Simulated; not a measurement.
# CCl4, r2SCAN: a self-consistent calculation at fixed positions

Program: an electronic-structure code (development build), plane waves with its own PAW datasets. The system is an isolated atom, molecule or cluster in a periodic box.

## Input

Lengths are in Å, energies in eV and positions fractional. Keys for the starting density, mixing and convergence are left out.

```yaml
crystal:
  lattice:
    - [10.757792, 0.0, 0.0]
    - [0.0, 10.610235, 0.0]
    - [0.0, 0.0, 10.448546]
  atoms:
    - { symbol: C, position: [0.499556286, 0.525605048, 0.469946315] }
    - { symbol: Cl, position: [0.508576967, 0.371182847, 0.530952147] }
    - { symbol: Cl, position: [0.633908409, 0.554195943, 0.376926814] }
    - { symbol: Cl, position: [0.517832772, 0.628817153, 0.623073186] }
    - { symbol: Cl, position: [0.366091591, 0.562645701, 0.407459765] }
kpoints:
  mp_grid: { grid: [1, 1, 1], shift: [0.0, 0.0, 0.0] }
magnetization:
  spin_polarized: false
scf:
  occupations: { method: gaussian, width: 0.0275 }
  lower_state_search: "off"
hamiltonian:
  pseudopotentials: { kind: paw }
  xc: r2scan
basis:
  ecutwfc: 500
```

## Result

- Free energy: -4586.4045 eV per cell, -917.2809 eV per atom (its zero depends on the PAW datasets)
- Energy extrapolated to zero smearing: -4586.4045 eV per cell
- Valence electrons: 32
- k-points at the start of the run: 1
- Spin: not polarised

Electrons near each atom are the smooth valence density's integral over a sphere (radii in Å: C 1.06, Cl 1.28). The spheres may overlap, only waves up to 11 Å⁻¹ are summed, and the values aren't ionic charges.

| Atom | Electrons |
|---|---|
| C 1 | 4.24 |
| Cl 2 | 6.36 |
| Cl 3 | 6.34 |
| Cl 4 | 6.21 |
| Cl 5 | 6.53 |

Long-wave Fourier components of the smooth valence density, as its integral over the cell times exp(-iG·r), in electrons:

| h k l | d, Å | Re | Im |
|---|---|---|---|
| 1 0 0 | 10.758 | -25.8 | 1.14 |
| 0 1 0 | 10.610 | -25.1 | 5.35 |
| 0 0 1 | 10.448 | -25.1 | -2.93 |
| 1 1 0 | 7.554 | 19.8 | -4.43 |
| 1 -1 0 | 7.554 | 19.9 | 2.75 |
| 1 0 1 | 7.495 | 20.6 | -0.02 |
| 1 0 -1 | 7.495 | 20.3 | -0.61 |
| 0 1 1 | 7.445 | 20.2 | 1.08 |
| 0 1 -1 | 7.445 | 19.2 | -6.82 |
| 1 1 1 | 6.122 | -16.0 | 0.06 |
| 1 1 -1 | 6.122 | -16.0 | 3.50 |
| 1 -1 1 | 6.122 | -16.2 | -2.84 |
| 1 -1 -1 | 6.122 | -14.9 | -0.12 |
| 2 0 0 | 5.379 | 13.0 | -1.85 |

This state isn't known to be the ground state.
